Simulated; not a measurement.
# Al3Y3Ge2Ni, a composed functional: a self-consistent calculation at fixed positions

Program: an electronic-structure code (development build), plane waves with its own PAW datasets. The cell matches entry 9007847 of the Crystallography Open Database, at 0.984 times its volume per atom.

## Input

Lengths are in Å, energies in eV and positions fractional. Keys for the starting density, mixing and convergence are left out.

```yaml
crystal:
  lattice:
    - [6.9114485, 0.0, 0.0]
    - [-3.45572425, 5.98548887, 0.0]
    - [0.0, 0.0, 4.1345743]
  atoms:
    - { symbol: Al, position: [0.2268, 0.0, 0.5] }
    - { symbol: Al, position: [0.7732, 0.7732, 0.5] }
    - { symbol: Al, position: [0.0, 0.2268, 0.5] }
    - { symbol: "Y", position: [0.5963, 0.0, 0.0] }
    - { symbol: "Y", position: [0.4037, 0.4037, 0.0] }
    - { symbol: "Y", position: [0.0, 0.5963, 0.0] }
    - { symbol: Ge, position: [0.33333, 0.66667, 0.5] }
    - { symbol: Ge, position: [0.66667, 0.33333, 0.5] }
    - { symbol: Ni, position: [0.0, 0.0, 0.0] }
kpoints:
  mp_grid: { grid: [3, 3, 4], shift: [0.0, 0.0, 0.5] }
magnetization:
  spin_polarized: false
scf:
  occupations: { method: fermi_dirac }
  lower_state_search: "off"
hamiltonian:
  pseudopotentials: { kind: paw }
  xc: { exchange: { b88: 0.88, pbe: 0.12 }, correlation: lyp }
basis:
  ecutwfc: 420
```

## Result

- Free energy: -27660.8987 eV per cell, -3073.4332 eV per atom (its zero depends on the PAW datasets)
- Energy extrapolated to zero smearing: -27660.8045 eV per cell
- Valence electrons: 88
- k-points at the start of the run: 6
- Spin: not polarised

Electrons near each atom are the smooth valence density's integral over a sphere (radii in Å: Al 1.40, Y 1.40, Ge 1.40, Ni 1.38). The spheres may overlap, only waves up to 11 Å⁻¹ are summed, and the values aren't ionic charges.

| Atom | Electrons |
|---|---|
| Al 1 | 2.24 |
| Al 2 | 2.24 |
| Al 3 | 2.24 |
| Y 4 | 8.99 |
| Y 5 | 8.99 |
| Y 6 | 8.99 |
| Ge 7 | 13.18 |
| Ge 8 | 13.18 |
| Ni 9 | 17.79 |

Long-wave Fourier components of the smooth valence density, as its integral over the cell times exp(-iG·r), in electrons:

| h k l | d, Å | Re | Im |
|---|---|---|---|
| 0 1 0 | 5.986 | 1.09 | 0.00 |
| 1 0 0 | 5.986 | 1.09 | 0.00 |
| 1 -1 0 | 5.986 | 1.09 | 0.00 |
| 0 0 1 | 4.135 | 10.3 | 0.00 |
| 1 1 0 | 3.456 | 27.2 | 11.3 |
| 1 -2 0 | 3.456 | 27.2 | 11.3 |
| 2 -1 0 | 3.456 | 27.2 | -11.3 |
| 0 1 1 | 3.402 | 20.0 | 0.00 |
| 0 1 -1 | 3.402 | 20.0 | 0.00 |
| 1 0 1 | 3.402 | 20.0 | 0.00 |
| 1 0 -1 | 3.402 | 20.0 | 0.00 |
| 1 -1 1 | 3.402 | 20.0 | 0.00 |
| 1 -1 -1 | 3.402 | 20.0 | 0.00 |
| 0 2 0 | 2.993 | 12.3 | 0.00 |

This state isn't known to be the ground state.
